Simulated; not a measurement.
# TmNiSb, PBE: a self-consistent calculation at fixed positions

Program: an electronic-structure code (development build), plane waves with its own PAW datasets. The cell is a slab in vacuum. It was generated, and needn't be a real material.

## Input

Lengths are in Å, energies in eV and positions fractional. Keys for the starting density, mixing and convergence are left out.

```yaml
crystal:
  lattice:
    - [4.259585, 0.0, 0.0]
    - [-0.086064, -6.227154, 0.0]
    - [0.0, 0.0, 11.271128]
  atoms:
    - { symbol: Tm, position: [0.24679, 0.748506, 0.095605] }
    - { symbol: Ni, position: [0.708116, 0.474129, 0.092938] }
    - { symbol: Sb, position: [0.231713, 0.263175, 0.089156] }
kpoints:
  mp_grid: { grid: [4, 3, 1], shift: [0.0, 0.0, 0.0] }
magnetization:
  spin_polarized: false
scf:
  occupations: { method: fermi_dirac }
  lower_state_search: "off"
hamiltonian:
  pseudopotentials: { kind: paw }
  xc: pbe
basis:
  ecutwfc: 420
```

## Result

- Free energy: -25234.2955 eV per cell, -8411.4318 eV per atom (its zero depends on the PAW datasets)
- Energy extrapolated to zero smearing: -25234.0796 eV per cell
- Valence electrons: 56
- k-points at the start of the run: 7
- Spin: not polarised

Electrons near each atom are the smooth valence density's integral over a sphere (radii in Å: Tm 1.40, Ni 1.38, Sb 1.40). The spheres may overlap, only waves up to 11 Å⁻¹ are summed, and the values aren't ionic charges.

| Atom | Electrons |
|---|---|
| Tm 1 | 20.86 |
| Ni 2 | 17.57 |
| Sb 3 | 13.18 |

Long-wave Fourier components of the smooth valence density, as its integral over the cell times exp(-iG·r), in electrons:

| h k l | d, Å | Re | Im |
|---|---|---|---|
| 0 0 1 | 11.271 | 45.1 | -29.8 |
| 0 1 0 | 6.227 | -18.0 | 4.55 |
| 0 0 2 | 5.636 | 19.2 | -45.3 |
| 0 1 1 | 5.451 | -11.5 | 13.2 |
| 0 1 -1 | 5.451 | -17.8 | -6.08 |
| 1 0 0 | 4.259 | -2.41 | -14.5 |
| 0 1 2 | 4.178 | -1.43 | 15.9 |
| 0 1 -2 | 4.178 | -11.4 | -14.1 |
| 1 0 1 | 3.984 | -9.76 | -10.4 |
| 1 0 -1 | 3.984 | 5.81 | -13.0 |
| 0 0 3 | 3.757 | -7.92 | -42.4 |
| 1 -1 0 | 3.538 | -5.66 | -12.7 |
| 1 1 0 | 3.493 | 13.0 | -13.1 |
| 1 0 2 | 3.398 | -12.6 | -2.78 |

This state isn't known to be the ground state.
